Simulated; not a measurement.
# Sr4Pb2CdS9, r2SCAN: a self-consistent calculation at fixed positions

Program: an electronic-structure code (development build), plane waves with its own PAW datasets. The cell is a known structure type with other elements put in, at an estimated volume, with no exact symmetry. It was generated, and needn't be a real material.

## Input

Lengths are in Å, energies in eV and positions fractional. Keys for the starting density, mixing and convergence are left out.

```yaml
crystal:
  lattice:
    - [-0.0069586, 4.05078531, -0.00602938]
    - [6.6709081, -2.03680498, 0.02440683]
    - [2.58384505, 0.01793343, -15.1179314]
  atoms:
    - { symbol: Sr, position: [0.76348, 0.498009, 0.875661] }
    - { symbol: Sr, position: [0.253497, 0.504196, 0.122583] }
    - { symbol: Sr, position: [0.34256, 0.694899, 0.562831] }
    - { symbol: Sr, position: [0.665344, 0.313704, 0.433264] }
    - { symbol: Pb, position: [0.049067, 0.099721, 0.684303] }
    - { symbol: Pb, position: [0.955742, 0.913149, 0.312678] }
    - { symbol: Cd, position: [0.993923, 0.999988, 0.998657] }
    - { symbol: S, position: [0.646522, 0.279224, 0.037528] }
    - { symbol: S, position: [0.365981, 0.722351, 0.960415] }
    - { symbol: S, position: [0.110777, 0.23041, 0.84415] }
    - { symbol: S, position: [0.904579, 0.773842, 0.157004] }
    - { symbol: S, position: [0.997764, 0.993736, 0.498904] }
    - { symbol: S, position: [0.707059, 0.412137, 0.611245] }
    - { symbol: S, position: [0.296799, 0.579412, 0.385244] }
    - { symbol: S, position: [0.417393, 0.825229, 0.725443] }
    - { symbol: S, position: [0.604882, 0.181299, 0.27079] }
kpoints:
  mp_grid: { grid: [5, 3, 2], shift: [0.5, 0.0, 0.5] }
magnetization:
  spin_polarized: false
scf:
  occupations: { method: fermi_dirac }
  lower_state_search: "off"
hamiltonian:
  pseudopotentials: { kind: paw }
  xc: r2scan
basis:
  ecutwfc: 500
```

## Result

- Free energy: -54501.1432 eV per cell, -3406.3215 eV per atom (its zero depends on the PAW datasets)
- Energy extrapolated to zero smearing: -54500.9905 eV per cell
- Valence electrons: 142
- k-points at the start of the run: 15
- Spin: not polarised

Electrons near each atom are the smooth valence density's integral over a sphere (radii in Å: Sr 1.40, Pb 1.40, Cd 1.40, S 1.32). The spheres may overlap, only waves up to 11 Å⁻¹ are summed, and the values aren't ionic charges.

| Atom | Electrons |
|---|---|
| Sr 1 | 8.13 |
| Sr 2 | 8.12 |
| Sr 3 | 8.15 |
| Sr 4 | 8.16 |
| Pb 5 | 11.82 |
| Pb 6 | 11.83 |
| Cd 7 | 18.54 |
| S 8 | 5.29 |
| S 9 | 5.29 |
| S 10 | 5.31 |
| S 11 | 5.30 |
| S 12 | 5.33 |
| S 13 | 5.33 |
| S 14 | 5.35 |
| S 15 | 5.25 |
| S 16 | 5.26 |

Long-wave Fourier components of the smooth valence density, as its integral over the cell times exp(-iG·r), in electrons:

| h k l | d, Å | Re | Im |
|---|---|---|---|
| 0 0 1 | 15.126 | 6.54 | -0.18 |
| 0 0 2 | 7.563 | 15.6 | 0.32 |
| 0 1 0 | 6.576 | 15.9 | -0.65 |
| 0 1 1 | 6.432 | 10.8 | 0.12 |
| 0 1 -1 | 5.696 | -2.01 | 0.18 |
| 0 1 2 | 5.426 | 1.64 | 0.45 |
| 0 0 3 | 5.042 | 24.1 | 1.07 |
| 0 1 -2 | 4.600 | -4.46 | 1.00 |
| 0 1 3 | 4.365 | 24.6 | 0.02 |
| 1 -1 0 | 3.876 | 21.0 | 1.34 |
| 1 0 0 | 3.867 | 23.5 | 0.88 |
| 1 -1 -1 | 3.796 | 16.3 | 0.67 |
| 1 0 1 | 3.794 | 16.8 | 0.37 |
| 0 0 4 | 3.781 | 3.68 | 0.46 |

This state isn't known to be the ground state.
